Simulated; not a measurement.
# PbH3, PBE: a self-consistent calculation at fixed positions

Program: an electronic-structure code (development build), plane waves with its own PAW datasets. The system is an isolated atom, molecule or cluster in a periodic box.

## Input

Lengths are in Å, energies in eV and positions fractional. Keys for the starting density, mixing and convergence are left out.

```yaml
crystal:
  lattice:
    - [11.734766, 0.0, 0.0]
    - [0.0, 11.734766, 0.0]
    - [0.0, 0.0, 11.734766]
  atoms:
    - { symbol: Pb, position: [0.5, 0.5, 0.5] }
    - { symbol: H, position: [0.649670541, 0.5, 0.5] }
    - { symbol: H, position: [0.425164729, 0.629618491, 0.5] }
    - { symbol: H, position: [0.425164729, 0.370381509, 0.5] }
kpoints:
  mp_grid: { grid: [1, 1, 1], shift: [0.0, 0.0, 0.0] }
magnetization:
  spin_polarized: false
scf:
  occupations: { method: fermi_dirac }
  lower_state_search: "off"
hamiltonian:
  pseudopotentials: { kind: paw }
  xc: pbe
total_charge: 1
basis:
  ecutwfc: 420
```

## Result

- Free energy: -11945.4365 eV per cell, -2986.3591 eV per atom (its zero depends on the PAW datasets)
- Energy extrapolated to zero smearing: -11945.4365 eV per cell
- Valence electrons: 16
- k-points at the start of the run: 1
- Spin: not polarised

Electrons near each atom are the smooth valence density's integral over a sphere (radii in Å: Pb 1.40, H 0.66). The spheres may overlap, only waves up to 11 Å⁻¹ are summed, and the values aren't ionic charges.

| Atom | Electrons |
|---|---|
| Pb 1 | 12.10 |
| H 2 | 0.60 |
| H 3 | 0.60 |
| H 4 | 0.60 |

Long-wave Fourier components of the smooth valence density, as its integral over the cell times exp(-iG·r), in electrons:

| h k l | d, Å | Re | Im |
|---|---|---|---|
| 0 0 1 | 11.735 | -15.5 | 0.00 |
| 0 1 0 | 11.735 | -14.8 | 0.00 |
| 1 0 0 | 11.735 | -14.8 | -0.09 |
| 0 1 1 | 8.298 | 14.3 | 0.00 |
| 0 1 -1 | 8.298 | 14.3 | 0.00 |
| 1 0 1 | 8.298 | 14.3 | 0.08 |
| 1 0 -1 | 8.298 | 14.3 | 0.08 |
| 1 1 0 | 8.298 | 13.7 | -0.16 |
| 1 -1 0 | 8.298 | 13.7 | -0.16 |
| 1 1 1 | 6.775 | -13.3 | 0.15 |
| 1 1 -1 | 6.775 | -13.3 | 0.15 |
| 1 -1 1 | 6.775 | -13.3 | 0.15 |
| 1 -1 -1 | 6.775 | -13.3 | 0.15 |
| 0 0 2 | 5.867 | 14.0 | 0.00 |

This state isn't known to be the ground state.
